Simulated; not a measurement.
# NBrSr2, PBEsol: a self-consistent calculation at fixed positions

Program: an electronic-structure code (development build), plane waves with its own PAW datasets. The cell is a known structure type with other elements put in, then strained and with its atoms displaced. It was generated, and needn't be a real material.

## Input

Lengths are in Å, energies in eV and positions fractional. Keys for the starting density, mixing and convergence are left out.

```yaml
crystal:
  lattice:
    - [1.859274, 3.358232, 0.013849]
    - [-1.965471, 3.419545, 0.012831]
    - [0.037223, -2.231665, 7.059933]
  atoms:
    - { symbol: "N", position: [0.514962, 0.514403, 0.501206] }
    - { symbol: Br, position: [0.985773, 0.019334, 0.99297] }
    - { symbol: Sr, position: [0.208251, 0.237613, 0.686567] }
    - { symbol: Sr, position: [0.763658, 0.760592, 0.294228] }
kpoints:
  mp_grid: { grid: [6, 5, 3], shift: [0.0, 0.0, 0.5] }
magnetization:
  spin_polarized: false
scf:
  occupations: { method: gaussian, width: 0.1262 }
  lower_state_search: "off"
hamiltonian:
  pseudopotentials: { kind: paw }
  xc: pbesol
basis:
  ecutwfc: 420
```

## Result

- Free energy: -10104.6635 eV per cell, -2526.1659 eV per atom (its zero depends on the PAW datasets)
- Energy extrapolated to zero smearing: -10104.6635 eV per cell
- Valence electrons: 32
- k-points at the start of the run: 46
- Spin: not polarised

Electrons near each atom are the smooth valence density's integral over a sphere (radii in Å: N 1.02, Br 1.40, Sr 1.40). The spheres may overlap, only waves up to 11 Å⁻¹ are summed, and the values aren't ionic charges.

| Atom | Electrons |
|---|---|
| N 1 | 4.65 |
| Br 2 | 6.18 |
| Sr 3 | 8.18 |
| Sr 4 | 8.14 |

Long-wave Fourier components of the smooth valence density, as the integral over the cell of the density times exp(-iG·r), in electrons:

| h k l | d, Å | Re | Im |
|---|---|---|---|
| 0 0 1 | 7.069 | -4.57 | -0.02 |
| 0 0 2 | 3.534 | -0.83 | -0.78 |
| 1 1 -1 | 3.341 | 0.56 | 0.48 |
| 0 1 0 | 3.336 | 0.29 | -0.07 |
| 1 0 0 | 3.249 | 1.24 | 0.81 |
| 1 1 0 | 3.234 | -2.82 | -1.73 |
| 0 1 -1 | 3.214 | -2.78 | -0.32 |
| 1 0 -1 | 3.134 | -2.93 | -0.44 |
| 0 1 1 | 2.852 | 14.0 | -0.01 |
| 1 1 -2 | 2.844 | 13.9 | -1.12 |
| 1 0 1 | 2.798 | 13.2 | 1.08 |
| 1 1 1 | 2.657 | 3.50 | 1.25 |
| 0 1 -2 | 2.637 | 3.50 | -0.72 |
| 1 0 -2 | 2.592 | 2.77 | 0.13 |

This state isn't known to be the ground state.
